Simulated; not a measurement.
# Cs10Br10, r2SCAN: a self-consistent calculation at fixed positions

Program: an electronic-structure code (development build), plane waves with its own PAW datasets. The cell is a slab in vacuum. It was generated, and needn't be a real material.

## Input

Lengths are in Å, energies in eV and positions fractional. Keys for the starting density, mixing and convergence are left out.

```yaml
crystal:
  lattice:
    - [6.065634, 0.0, 0.0]
    - [2.9654, -5.404685, 0.0]
    - [0.0, 0.0, 38.474324]
  atoms:
    - { symbol: Cs, position: [0.087766, 0.07625, 0.020715] }
    - { symbol: Cs, position: [0.370558, 0.459188, 0.073945] }
    - { symbol: Cs, position: [0.849645, 0.668581, 0.145659] }
    - { symbol: Cs, position: [0.946146, 0.181262, 0.215052] }
    - { symbol: Cs, position: [0.444632, 0.434096, 0.289225] }
    - { symbol: Cs, position: [0.773353, 0.749826, 0.348542] }
    - { symbol: Cs, position: [0.088658, 0.096482, 0.412336] }
    - { symbol: Cs, position: [0.367803, 0.503107, 0.47579] }
    - { symbol: Cs, position: [0.738475, 0.861066, 0.558348] }
    - { symbol: Cs, position: [0.141645, 0.133775, 0.623701] }
    - { symbol: Br, position: [0.74306, 0.807886, 0.045256] }
    - { symbol: Br, position: [0.090109, 0.088688, 0.114018] }
    - { symbol: Br, position: [0.424553, 0.413844, 0.17757] }
    - { symbol: Br, position: [0.751655, 0.812688, 0.261428] }
    - { symbol: Br, position: [0.054016, 0.116558, 0.312191] }
    - { symbol: Br, position: [0.372187, 0.445116, 0.379158] }
    - { symbol: Br, position: [0.728187, 0.822322, 0.451597] }
    - { symbol: Br, position: [0.107849, 0.177045, 0.516582] }
    - { symbol: Br, position: [0.372987, 0.577608, 0.577481] }
    - { symbol: Br, position: [0.759817, 0.796749, 0.648762] }
kpoints:
  mp_grid: { grid: [4, 4, 1], shift: [0.5, 0.5, 0.0] }
magnetization:
  spin_polarized: false
scf:
  occupations: { method: fermi_dirac }
  lower_state_search: "off"
hamiltonian:
  pseudopotentials: { kind: paw }
  xc: r2scan
basis:
  ecutwfc: 500
```

## Result

- Free energy: -84824.0934 eV per cell, -4241.2047 eV per atom (its zero depends on the PAW datasets)
- Energy extrapolated to zero smearing: -84824.0088 eV per cell
- Valence electrons: 160
- k-points at the start of the run: 8
- Spin: not polarised

Electrons near each atom are the smooth valence density's integral over a sphere (radii in Å: Cs 1.40, Br 1.40). The spheres may overlap, only waves up to 11 Å⁻¹ are summed, and the values aren't ionic charges.

| Atom | Electrons |
|---|---|
| Cs 1 | 6.68 |
| Cs 2 | 6.68 |
| Cs 3 | 6.69 |
| Cs 4 | 6.70 |
| Cs 5 | 6.69 |
| Cs 6 | 6.69 |
| Cs 7 | 6.68 |
| Cs 8 | 6.68 |
| Cs 9 | 6.69 |
| Cs 10 | 6.68 |
| Br 11 | 6.11 |
| Br 12 | 6.10 |
| Br 13 | 6.13 |
| Br 14 | 6.11 |
| Br 15 | 6.11 |
| Br 16 | 6.12 |
| Br 17 | 6.09 |
| Br 18 | 6.07 |
| Br 19 | 6.07 |
| Br 20 | 6.05 |

Long-wave Fourier components of the smooth valence density, as its integral over the cell times exp(-iG·r), in electrons:

| h k l | d, Å | Re | Im |
|---|---|---|---|
| 0 0 1 | 38.474 | -31.5 | -56.8 |
| 0 0 2 | 19.237 | 17.1 | -26.2 |
| 0 0 3 | 12.825 | 6.34 | -2.27 |
| 0 0 4 | 9.619 | -9.18 | -18.2 |
| 0 0 5 | 7.695 | 3.86 | -11.2 |
| 0 0 6 | 6.412 | 1.98 | 2.55 |
| 0 0 7 | 5.496 | 0.93 | -12.6 |
| 0 1 0 | 5.405 | 4.92 | 2.82 |
| 0 1 1 | 5.352 | -6.67 | 1.83 |
| 0 1 -1 | 5.352 | 5.52 | -11.2 |
| 1 0 0 | 5.318 | 10.7 | 0.36 |
| 1 0 1 | 5.268 | 7.40 | -1.76 |
| 1 0 -1 | 5.268 | 1.65 | 5.45 |
| 1 1 0 | 5.261 | -3.25 | 1.73 |

This state isn't known to be the ground state.
